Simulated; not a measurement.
# NiGaF6, r2SCAN +U: a self-consistent calculation at fixed positions

Program: an electronic-structure code (development build), plane waves with its own PAW datasets. The cell is a known structure type with other elements put in, then strained and with its atoms displaced. It was generated, and needn't be a real material.

## Input

Lengths are in Å, energies in eV and positions fractional. Keys for the starting density, mixing and convergence are left out.

```yaml
crystal:
  lattice:
    - [2.582688, 4.318397, 0.014624]
    - [-2.512339, 4.277781, -0.050622]
    - [-2.477689, 1.393878, 4.462803]
  atoms:
    - { symbol: Ni, position: [0.523396, 0.992945, 0.541608] }
    - { symbol: Ga, position: [8.8e-05, 0.019369, 0.019852] }
    - { symbol: F, position: [0.409008, 0.589422, 0.217574] }
    - { symbol: F, position: [0.989574, 0.129949, 0.263645] }
    - { symbol: F, position: [0.845513, 0.729064, 0.271694] }
    - { symbol: F, position: [0.58858, 0.434581, 0.760606] }
    - { symbol: F, position: [0.91819, 0.862625, 0.690329] }
    - { symbol: F, position: [0.211013, 0.182721, 0.770193] }
kpoints:
  mp_grid: { grid: [4, 5, 4], shift: [0.5, 0.0, 0.0] }
magnetization:
  spin_polarized: true
scf:
  occupations: { method: fermi_dirac }
hamiltonian:
  pseudopotentials: { kind: paw }
  xc: r2scan
  hubbard:
    projectors: all-electron-ortho-atomic
    sites: [{ species: Ni, l: d, u_eff: 3.92 }]
basis:
  ecutwfc: 500
```

## Result

- Free energy: -14490.6773 eV per cell, -1811.3347 eV per atom (its zero depends on the PAW datasets)
- Energy extrapolated to zero smearing: -14490.6034 eV per cell
- Valence electrons: 73
- k-points at the start of the run: 40
- Spin: collinear
- Total spin moment of the cell: about 3.0 μB

Electrons near each atom are the smooth valence density's integral over a sphere (radii in Å: Ni 1.38, Ga 1.40, F 0.96). The spheres may overlap, only waves up to 11 Å⁻¹ are summed, and the values aren't ionic charges. The spin moments are the program's own, from other spheres that don't overlap.

| Atom | Electrons | Spin moment, μB |
|---|---|---|
| Ni 1 | 16.96 | 1.74 |
| Ga 2 | 13.93 | 0.00 |
| F 3 | 6.66 | 0.18 |
| F 4 | 6.84 | 0.12 |
| F 5 | 6.62 | 0.26 |
| F 6 | 6.68 | 0.12 |
| F 7 | 6.67 | 0.25 |
| F 8 | 6.73 | 0.09 |

Eigenvalues of the Hubbard occupation matrices (spin up; spin down):

- Ni 1 3d: 0.99 1.00 1.00 1.00 1.00; 0.05 0.10 0.96 1.00 1.00

Long-wave Fourier components of the smooth valence density, as its integral over the cell times exp(-iG·r), in electrons:

| h k l | d, Å | Re | Im |
|---|---|---|---|
| 0 0 1 | 4.500 | -5.52 | 2.39 |
| 1 0 0 | 4.217 | 1.54 | 4.69 |
| 0 1 1 | 4.109 | 1.06 | 0.64 |
| 1 1 0 | 4.105 | 2.99 | 0.23 |
| 0 1 0 | 3.702 | 23.1 | 0.88 |
| 1 0 -1 | 3.664 | 17.8 | 3.07 |
| 1 1 1 | 3.611 | 21.4 | -12.8 |
| 1 0 1 | 2.704 | 18.2 | -11.5 |
| 1 1 -1 | 2.666 | 23.6 | 2.04 |
| 0 1 2 | 2.633 | 24.6 | -9.04 |
| 1 -1 -1 | 2.547 | 7.57 | 0.97 |
| 2 1 0 | 2.515 | 6.17 | -1.43 |
| 1 2 1 | 2.480 | 7.37 | -12.6 |
| 0 1 -1 | 2.322 | -11.8 | -6.98 |

This state isn't known to be the ground state.
